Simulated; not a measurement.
# SiB11O2, r2SCAN: a self-consistent calculation at fixed positions

Program: an electronic-structure code (development build), plane waves with its own PAW datasets. The cell is a crystal's, with a point defect. It was generated, and needn't be a real material.

## Input

Lengths are in Å, energies in eV and positions fractional. Keys for the starting density, mixing and convergence are left out.

```yaml
crystal:
  lattice:
    - [2.90468, 1.581017, 4.275089]
    - [-2.729624, 1.669447, 4.126797]
    - [0.16411, -3.252848, 4.201846]
  atoms:
    - { symbol: Si, position: [0.81681, 0.284402, 0.800827] }
    - { symbol: B, position: [0.825898, 0.812996, 0.304995] }
    - { symbol: B, position: [0.276536, 0.824999, 0.852041] }
    - { symbol: B, position: [0.203427, 0.684021, 0.224616] }
    - { symbol: B, position: [0.684296, 0.209064, 0.211901] }
    - { symbol: B, position: [0.239602, 0.202248, 0.642809] }
    - { symbol: B, position: [0.989815, 0.658463, 0.009498] }
    - { symbol: B, position: [0.959924, 0.03665, 0.657718] }
    - { symbol: B, position: [0.634304, 0.975146, 0.020037] }
    - { symbol: B, position: [0.001912, 0.336417, 0.004687] }
    - { symbol: B, position: [0.330259, 0.98675, 0.014371] }
    - { symbol: B, position: [0.986957, 0.010795, 0.373483] }
    - { symbol: O, position: [0.385083, 0.35632, 0.366417] }
    - { symbol: O, position: [0.655324, 0.589648, 0.600559] }
kpoints:
  mp_grid: { grid: [4, 4, 4], shift: [0.5, 0.0, 0.0] }
magnetization:
  spin_polarized: false
scf:
  occupations: { method: fermi_dirac, width: 0.0136 }
  lower_state_search: "off"
hamiltonian:
  pseudopotentials: { kind: paw }
  xc: r2scan
basis:
  ecutwfc: 500
```

## Result

- Free energy: -3492.0836 eV per cell, -249.4345 eV per atom (its zero depends on the PAW datasets)
- Energy extrapolated to zero smearing: -3492.0822 eV per cell
- Valence electrons: 49
- k-points at the start of the run: 32
- Spin: not polarised

Electrons near each atom are the smooth valence density's integral over a sphere (radii in Å: Si 1.40, B 1.15, O 0.95). The spheres may overlap, only waves up to 11 Å⁻¹ are summed, and the values aren't ionic charges.

| Atom | Electrons |
|---|---|
| Si 1 | 6.26 |
| B 2 | 3.52 |
| B 3 | 3.37 |
| B 4 | 3.54 |
| B 5 | 3.97 |
| B 6 | 3.92 |
| B 7 | 3.32 |
| B 8 | 3.89 |
| B 9 | 3.30 |
| B 10 | 3.42 |
| B 11 | 3.61 |
| B 12 | 3.46 |
| O 13 | 6.06 |
| O 14 | 5.84 |

Long-wave Fourier components of the smooth valence density, as its integral over the cell times exp(-iG·r), in electrons:

| h k l | d, Å | Re | Im |
|---|---|---|---|
| 1 0 0 | 4.562 | 0.85 | 1.25 |
| 0 0 1 | 4.546 | -0.96 | -1.61 |
| 0 1 0 | 4.529 | 0.25 | -1.95 |
| 1 1 1 | 4.197 | 9.63 | 0.09 |
| 1 0 1 | 3.977 | 1.24 | -0.22 |
| 1 1 0 | 3.857 | 2.37 | 0.12 |
| 0 1 1 | 3.739 | 3.74 | 1.86 |
| 0 1 -1 | 2.854 | 5.61 | 1.41 |
| 1 -1 0 | 2.813 | 5.49 | -2.14 |
| 1 0 -1 | 2.777 | 5.32 | -2.43 |
| 2 1 1 | 2.691 | -12.2 | -0.59 |
| 1 1 2 | 2.643 | -11.5 | -2.27 |
| 1 2 1 | 2.601 | -10.4 | -2.08 |
| 1 -1 1 | 2.446 | -10.7 | 1.27 |

This state isn't known to be the ground state.
